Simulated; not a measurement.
# CuZr2, a composed functional: a self-consistent calculation at fixed positions

Program: an electronic-structure code (development build), plane waves with its own PAW datasets. The cell matches entry 1524981 of the Crystallography Open Database, at 1.034 times its volume per atom.

## Input

Lengths are in Å, energies in eV and positions fractional. Keys for the starting density, mixing and convergence are left out.

```yaml
crystal:
  lattice:
    - [0.0, 3.256657, 0.0]
    - [3.256657, 0.0, 0.0]
    - [1.628329, 1.628329, -5.654553]
  atoms:
    - { symbol: Cu, position: [0.0, 0.0, 0.0], spin: 1.0 }
    - { symbol: Zr, position: [0.34, 0.34, 0.32] }
    - { symbol: Zr, position: [0.66, 0.66, 0.68] }
kpoints:
  mp_grid: { grid: [4, 4, 2], shift: [0, 0, 0] }
magnetization:
  spin_polarized: true
scf:
  occupations: { method: fermi_dirac }
hamiltonian:
  pseudopotentials: { kind: paw }
  xc: { preset: r2scan0, exx: 0.287 }
basis:
  ecutwfc: 500
```

## Result

The hybrid ran on the mesh above. Its free energy and density were then corrected to a 6×6×3 mesh, by adding the change that an r2SCAN run showed between the two meshes.

- Free energy: -15017.3973 eV per cell, -5005.7991 eV per atom (its zero depends on the PAW datasets)
- Valence electrons: 43
- k-points at the start of the run: 14
- Spin: collinear, with every site's spin moment under 0.01 μB

Electrons near each atom are the smooth valence density's integral over a sphere (radii in Å: Cu 1.40, Zr 1.40). The spheres may overlap, only waves up to 11 Å⁻¹ are summed, and the values aren't ionic charges.

| Atom | Electrons |
|---|---|
| Cu 1 | 18.61 |
| Zr 2 | 9.95 |
| Zr 3 | 9.95 |

Long-wave Fourier components of the smooth valence density, as its integral over the cell times exp(-iG·r), in electrons:

| h k l | d, Å | Re | Im |
|---|---|---|---|
| 0 0 1 | 5.655 | 9.29 | 0.00 |
| 0 1 0 | 3.130 | 8.41 | 0.00 |
| 0 1 1 | 3.130 | 8.41 | 0.00 |
| 1 0 0 | 3.130 | 8.41 | 0.00 |
| 1 0 1 | 3.130 | 8.41 | 0.00 |
| 0 0 2 | 2.827 | 7.51 | 0.00 |
| 0 1 2 | 2.464 | 22.0 | 0.00 |
| 0 1 -1 | 2.464 | 22.0 | 0.00 |
| 1 0 2 | 2.464 | 22.0 | 0.00 |
| 1 0 -1 | 2.464 | 22.0 | 0.00 |
| 1 1 1 | 2.303 | 20.7 | 0.00 |
| 1 -1 0 | 2.303 | 20.7 | 0.00 |
| 1 1 0 | 2.133 | 9.05 | 0.00 |
| 1 1 2 | 2.133 | 9.04 | 0.00 |

This state isn't known to be the ground state.
